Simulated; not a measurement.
# Sr2GaTaBr6, a composed functional: a self-consistent calculation at fixed positions

Program: an electronic-structure code (development build), plane waves with its own PAW datasets. The cell is a known structure type with other elements put in, at an estimated volume. It was generated, and needn't be a real material.

## Input

Lengths are in Å, energies in eV and positions fractional. Keys for the starting density, mixing and convergence are left out.

```yaml
crystal:
  lattice:
    - [0.0, 7.059793, 0.0]
    - [7.059793, 0.0, 0.0]
    - [3.529896, 3.529896, -4.998418]
  atoms:
    - { symbol: Sr, position: [0.75, 0.25, 0.5] }
    - { symbol: Sr, position: [0.25, 0.75, 0.5] }
    - { symbol: Ga, position: [0.0, 0.0, 0.0] }
    - { symbol: Ta, position: [0.5, 0.5, 0.0] }
    - { symbol: Br, position: [0.2499, 0.2499, 0.5002] }
    - { symbol: Br, position: [0.7501, 0.7501, 0.4998] }
    - { symbol: Br, position: [0.2327, 0.2671, 0.0] }
    - { symbol: Br, position: [0.2671, 0.7673, 0.0] }
    - { symbol: Br, position: [0.7673, 0.7329, 0.0] }
    - { symbol: Br, position: [0.7329, 0.2327, 0.0] }
kpoints:
  mp_grid: { grid: [3, 3, 4], shift: [0.5, 0.5, 0.0] }
magnetization:
  spin_polarized: false
scf:
  occupations: { method: fermi_dirac, width: 0.0333 }
  lower_state_search: "off"
hamiltonian:
  pseudopotentials: { kind: paw }
  xc: { exchange: b88, correlation: pbe }
basis:
  ecutwfc: 420
```

## Result

- Free energy: -37650.6846 eV per cell, -3765.0685 eV per atom (its zero depends on the PAW datasets)
- Energy extrapolated to zero smearing: -37650.6656 eV per cell
- Valence electrons: 88
- k-points at the start of the run: 19
- Spin: not polarised

Electrons near each atom are the smooth valence density's integral over a sphere (radii in Å: Sr 1.40, Ga 1.40, Ta 1.40, Br 1.40). The spheres may overlap, only waves up to 11 Å⁻¹ are summed, and the values aren't ionic charges.

| Atom | Electrons |
|---|---|
| Sr 1 | 7.94 |
| Sr 2 | 7.94 |
| Ga 3 | 12.34 |
| Ta 4 | 11.65 |
| Br 5 | 6.28 |
| Br 6 | 6.28 |
| Br 7 | 6.29 |
| Br 8 | 6.29 |
| Br 9 | 6.29 |
| Br 10 | 6.29 |

Long-wave Fourier components of the smooth valence density, as its integral over the cell times exp(-iG·r), in electrons:

| h k l | d, Å | Re | Im |
|---|---|---|---|
| 0 1 0 | 5.767 | 0.90 | 0.00 |
| 0 1 1 | 5.767 | 0.90 | 0.00 |
| 1 0 0 | 5.767 | 0.90 | 0.00 |
| 1 0 1 | 5.767 | 0.90 | 0.00 |
| 0 0 1 | 4.998 | 17.4 | 0.00 |
| 1 1 1 | 4.992 | 17.1 | 0.00 |
| 1 -1 0 | 4.992 | 17.1 | 0.00 |
| 1 1 0 | 3.532 | 21.0 | 0.00 |
| 1 1 2 | 3.532 | 21.0 | 0.00 |
| 1 -1 1 | 3.532 | 21.0 | 0.00 |
| 1 -1 -1 | 3.532 | 21.0 | 0.00 |
| 0 2 1 | 3.530 | 21.4 | 0.00 |
| 2 0 1 | 3.530 | 21.4 | 0.00 |
| 0 1 -1 | 3.014 | 2.38 | 0.00 |

This state isn't known to be the ground state.
